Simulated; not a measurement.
# Na2Se4As2K4, r2SCAN: a self-consistent calculation at fixed positions

Program: an electronic-structure code (development build), plane waves with its own PAW datasets. The cell is a known structure type with other elements put in, at an estimated volume, with no exact symmetry. It was generated, and needn't be a real material.

## Input

Lengths are in Å, energies in eV and positions fractional. Keys for the starting density, mixing and convergence are left out.

```yaml
crystal:
  lattice:
    - [-0.06310099, -0.2510112, 6.93071455]
    - [6.57771764, 0.09679298, -0.06298937]
    - [3.42968331, 7.88862535, -3.77972974]
  atoms:
    - { symbol: Na, position: [0.221504, 0.018518, 0.953189] }
    - { symbol: Na, position: [0.75267, 0.957486, 0.012038] }
    - { symbol: Se, position: [0.601652, 0.613989, 0.218198] }
    - { symbol: Se, position: [0.33071, 0.391807, 0.755717] }
    - { symbol: Se, position: [0.905904, 0.835957, 0.808557] }
    - { symbol: Se, position: [0.058508, 0.20729, 0.188547] }
    - { symbol: As, position: [0.71122, 0.5347, 0.975236] }
    - { symbol: As, position: [0.215664, 0.479249, 0.008495] }
    - { symbol: K, position: [0.834129, 0.409109, 0.663655] }
    - { symbol: K, position: [0.19078, 0.600841, 0.354037] }
    - { symbol: K, position: [0.687562, 0.071184, 0.308216] }
    - { symbol: K, position: [0.335857, 0.913804, 0.643247] }
kpoints:
  mp_grid: { grid: [3, 3, 3], shift: [0.5, 0.0, 0.0] }
magnetization:
  spin_polarized: false
scf:
  occupations: { method: fermi_dirac, width: 0.0574 }
  lower_state_search: "off"
hamiltonian:
  pseudopotentials: { kind: paw }
  xc: r2scan
basis:
  ecutwfc: 500
```

## Result

- Free energy: -40794.9311 eV per cell, -3399.5776 eV per atom (its zero depends on the PAW datasets)
- Energy extrapolated to zero smearing: -40794.8790 eV per cell
- Valence electrons: 148
- k-points at the start of the run: 14
- Spin: not polarised

Electrons near each atom are the smooth valence density's integral over a sphere (radii in Å: Na 1.40, Se 1.40, As 1.40, K 1.40). The spheres may overlap, only waves up to 11 Å⁻¹ are summed, and the values aren't ionic charges.

| Atom | Electrons |
|---|---|
| Na 1 | 8.37 |
| Na 2 | 8.29 |
| Se 3 | 14.94 |
| Se 4 | 14.98 |
| Se 5 | 15.03 |
| Se 6 | 15.01 |
| As 7 | 13.78 |
| As 8 | 13.83 |
| K 9 | 7.84 |
| K 10 | 7.85 |
| K 11 | 7.83 |
| K 12 | 7.85 |

Long-wave Fourier components of the smooth valence density, as its integral over the cell times exp(-iG·r), in electrons:

| h k l | d, Å | Re | Im |
|---|---|---|---|
| 0 0 1 | 7.697 | 42.0 | 2.96 |
| 1 0 -1 | 6.487 | -1.73 | 1.32 |
| 1 0 0 | 6.145 | 7.78 | -1.17 |
| 0 1 1 | 6.108 | -13.8 | 2.72 |
| 0 1 0 | 5.987 | -20.7 | 2.17 |
| 1 -1 -1 | 4.806 | 2.82 | -0.27 |
| 1 1 0 | 4.725 | -4.52 | -1.05 |
| 1 0 -2 | 4.272 | 3.44 | -4.20 |
| 1 -1 -2 | 4.213 | -30.7 | -11.6 |
| 0 1 2 | 4.101 | -13.4 | 9.17 |
| 1 1 -1 | 4.081 | 16.4 | 3.67 |
| 0 1 -1 | 3.992 | -2.26 | -0.05 |
| 1 0 1 | 3.985 | 15.3 | 7.33 |
| 1 1 1 | 3.975 | -29.2 | -6.68 |

This state isn't known to be the ground state.
